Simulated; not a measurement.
# F4Co2, PBE: a self-consistent calculation at fixed positions

Program: an electronic-structure code (development build), plane waves with its own PAW datasets. The cell is disordered. It was generated, and needn't be a real material.

## Input

Lengths are in Å, energies in eV and positions fractional. Keys for the starting density, mixing and convergence are left out.

```yaml
crystal:
  lattice:
    - [4.568814, 0.215157, -0.43429]
    - [0.342146, 3.303873, -0.348808]
    - [-0.454292, 0.195974, 3.982876]
  atoms:
    - { symbol: F, position: [0.945603, 0.687489, 0.549116] }
    - { symbol: F, position: [0.353304, 0.662397, 0.085365] }
    - { symbol: Co, position: [0.598294, 0.25923, 0.509772] }
    - { symbol: Co, position: [0.032859, 0.235381, 0.128528] }
    - { symbol: F, position: [0.280024, 0.952087, 0.72361] }
    - { symbol: F, position: [0.720396, 0.772949, 0.894247] }
kpoints:
  mp_grid: { grid: [4, 6, 5], shift: [0.0, 0.0, 0.0] }
magnetization:
  spin_polarized: false
scf:
  occupations: { method: fermi_dirac }
  lower_state_search: "off"
hamiltonian:
  pseudopotentials: { kind: paw }
  xc: pbe
basis:
  ecutwfc: 420
```

## Result

- Free energy: -13473.9087 eV per cell, -2245.6514 eV per atom (its zero depends on the PAW datasets)
- Energy extrapolated to zero smearing: -13473.6372 eV per cell
- Valence electrons: 62
- k-points at the start of the run: 62
- Spin: not polarised

Electrons near each atom are the smooth valence density's integral over a sphere (radii in Å: F 0.96, Co 1.39). The spheres may overlap, only waves up to 11 Å⁻¹ are summed, and the values aren't ionic charges.

| Atom | Electrons |
|---|---|
| F 1 | 6.65 |
| F 2 | 6.64 |
| Co 3 | 15.95 |
| Co 4 | 15.97 |
| F 5 | 6.65 |
| F 6 | 6.67 |

Long-wave Fourier components of the smooth valence density, as the integral over the cell of the density times exp(-iG·r), in electrons:

| h k l | d, Å | Re | Im |
|---|---|---|---|
| 1 0 0 | 4.448 | 2.16 | 2.53 |
| 0 0 1 | 3.926 | -1.11 | -0.83 |
| 0 1 0 | 3.296 | 1.48 | -8.68 |
| 1 0 -1 | 3.281 | 13.8 | -1.53 |
| 1 1 0 | 2.858 | 3.18 | -4.62 |
| 1 0 1 | 2.693 | 6.84 | -16.2 |
| 0 1 -1 | 2.570 | 11.9 | 1.40 |
| 1 1 -1 | 2.506 | 0.45 | -15.2 |
| 0 1 1 | 2.481 | -10.2 | 11.1 |
| 1 -1 0 | 2.479 | -2.33 | -1.77 |
| 2 0 0 | 2.224 | 7.00 | -7.01 |
| 1 -1 -1 | 2.179 | -3.90 | 26.1 |
| 1 1 1 | 2.155 | -8.98 | -21.8 |
| 2 0 -1 | 2.122 | -1.78 | 17.3 |

This state isn't known to be the ground state. Spin polarisation was switched off, and a magnetic state may lie much lower.
